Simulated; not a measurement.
# Cu2Be4, r2SCAN: a self-consistent calculation at fixed positions

Program: an electronic-structure code (development build), plane waves with its own PAW datasets. The cell is a known structure type with other elements put in, then strained and with its atoms displaced. It was generated, and needn't be a real material.

## Input

Lengths are in Å, energies in eV and positions fractional. Keys for the starting density, mixing and convergence are left out.

```yaml
crystal:
  lattice:
    - [0.050535, 3.03442, 2.8633]
    - [2.938516, 0.096603, 2.817232]
    - [3.015922, 3.065758, 0.019197]
  atoms:
    - { symbol: Cu, position: [0.945413, 0.040827, 0.986275] }
    - { symbol: Cu, position: [0.265855, 0.221297, 0.234959] }
    - { symbol: Be, position: [0.540745, 0.644439, 0.757544] }
    - { symbol: Be, position: [0.166479, 0.602115, 0.557716] }
    - { symbol: Be, position: [0.577582, 0.615343, 0.144125] }
    - { symbol: Be, position: [0.655159, 0.171208, 0.638841] }
kpoints:
  mp_grid: { grid: [5, 6, 5], shift: [0.5, 0.0, 0.0] }
magnetization:
  spin_polarized: false
scf:
  occupations: { method: fermi_dirac }
  lower_state_search: "off"
hamiltonian:
  pseudopotentials: { kind: paw }
  xc: r2scan
basis:
  ecutwfc: 500
```

## Result

- Free energy: -13633.8299 eV per cell, -2272.3050 eV per atom (its zero depends on the PAW datasets)
- Energy extrapolated to zero smearing: -13633.8171 eV per cell
- Valence electrons: 46
- k-points at the start of the run: 76
- Spin: not polarised

Electrons near each atom are the smooth valence density's integral over a sphere (radii in Å: Cu 1.40, Be 1.31). The spheres may overlap, only waves up to 11 Å⁻¹ are summed, and the values aren't ionic charges.

| Atom | Electrons |
|---|---|
| Cu 1 | 19.16 |
| Cu 2 | 19.24 |
| Be 3 | 2.82 |
| Be 4 | 2.61 |
| Be 5 | 2.90 |
| Be 6 | 2.73 |

Long-wave Fourier components of the smooth valence density, as the integral over the cell of the density times exp(-iG·r), in electrons:

| h k l | d, Å | Re | Im |
|---|---|---|---|
| 1 1 1 | 3.439 | 11.6 | 16.4 |
| 0 0 1 | 3.409 | 16.0 | -12.8 |
| 1 0 0 | 3.366 | 11.2 | -9.50 |
| 0 1 0 | 3.295 | 16.0 | -17.9 |
| 1 0 1 | 2.999 | -1.98 | 6.23 |
| 0 1 1 | 2.950 | 0.46 | -6.01 |
| 1 1 0 | 2.830 | 0.83 | 0.09 |
| 1 1 2 | 2.150 | 23.3 | 6.41 |
| 2 1 1 | 2.082 | 21.8 | 6.71 |
| 1 -1 0 | 2.059 | 20.8 | 3.47 |
| 1 0 -1 | 2.053 | 22.5 | 0.82 |
| 0 1 -1 | 2.035 | 22.2 | -2.85 |
| 1 2 1 | 2.032 | 22.3 | 3.21 |
| 2 1 2 | 1.828 | 10.4 | -4.35 |

This state isn't known to be the ground state.
